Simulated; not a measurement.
# I6Tl2Bi2, r2SCAN: a self-consistent calculation at fixed positions

Program: an electronic-structure code (development build), plane waves with its own PAW datasets. The cell is a known structure type with other elements put in, then strained and with its atoms displaced. It was generated, and needn't be a real material.

## Input

Lengths are in Å, energies in eV and positions fractional. Keys for the starting density, mixing and convergence are left out.

```yaml
crystal:
  lattice:
    - [4.644325, -0.034095, -0.032819]
    - [2.377028, -7.524529, -0.003295]
    - [0.084137, 0.020894, -12.034783]
  atoms:
    - { symbol: I, position: [0.943674, 0.119877, 0.723721] }
    - { symbol: I, position: [0.05722, 0.83758, 0.260346] }
    - { symbol: Tl, position: [0.149677, 0.541223, 0.727748] }
    - { symbol: Tl, position: [0.801705, 0.511755, 0.252094] }
    - { symbol: I, position: [0.610194, 0.694005, 0.915826] }
    - { symbol: I, position: [0.431842, 0.248328, 0.423411] }
    - { symbol: I, position: [0.293159, 0.301076, 0.037726] }
    - { symbol: I, position: [0.654234, 0.690943, 0.548155] }
    - { symbol: Bi, position: [0.945449, 0.017234, 0.976632] }
    - { symbol: Bi, position: [0.014394, 0.00552, 0.53121] }
kpoints:
  mp_grid: { grid: [4, 3, 2], shift: [0.5, 0.5, 0.5] }
magnetization:
  spin_polarized: false
scf:
  occupations: { method: fermi_dirac }
  lower_state_search: "off"
hamiltonian:
  pseudopotentials: { kind: paw }
  xc: r2scan
basis:
  ecutwfc: 500
```

## Result

- Free energy: -92909.7248 eV per cell, -9290.9725 eV per atom (its zero depends on the PAW datasets)
- Energy extrapolated to zero smearing: -92909.6298 eV per cell
- Valence electrons: 158
- k-points at the start of the run: 12
- Spin: not polarised

Electrons near each atom are the smooth valence density's integral over a sphere (radii in Å: I 1.40, Tl 1.40, Bi 1.40). The spheres may overlap, only waves up to 11 Å⁻¹ are summed, and the values aren't ionic charges.

| Atom | Electrons |
|---|---|
| I 1 | 15.25 |
| I 2 | 15.08 |
| Tl 3 | 11.15 |
| Tl 4 | 11.13 |
| I 5 | 15.05 |
| I 6 | 15.06 |
| I 7 | 15.03 |
| I 8 | 15.08 |
| Bi 9 | 12.60 |
| Bi 10 | 12.83 |

Long-wave Fourier components of the smooth valence density, as its integral over the cell times exp(-iG·r), in electrons:

| h k l | d, Å | Re | Im |
|---|---|---|---|
| 0 0 1 | 12.034 | -5.62 | 6.13 |
| 0 1 0 | 7.507 | 7.49 | 3.44 |
| 0 1 -1 | 6.380 | -4.24 | -6.51 |
| 0 1 1 | 6.359 | -4.92 | 2.18 |
| 0 0 2 | 6.017 | 14.3 | 3.15 |
| 0 1 -2 | 4.703 | 15.3 | -9.68 |
| 0 1 2 | 4.687 | 10.8 | -10.1 |
| 1 1 0 | 4.455 | 8.26 | 0.26 |
| 1 0 0 | 4.418 | 20.8 | 4.93 |
| 1 1 1 | 4.195 | 7.62 | 5.11 |
| 1 0 1 | 4.167 | -4.45 | -0.71 |
| 1 1 -1 | 4.161 | -16.5 | -6.61 |
| 1 0 -1 | 4.128 | 7.22 | -9.99 |
| 0 0 3 | 4.011 | 12.8 | 13.8 |

This state isn't known to be the ground state.
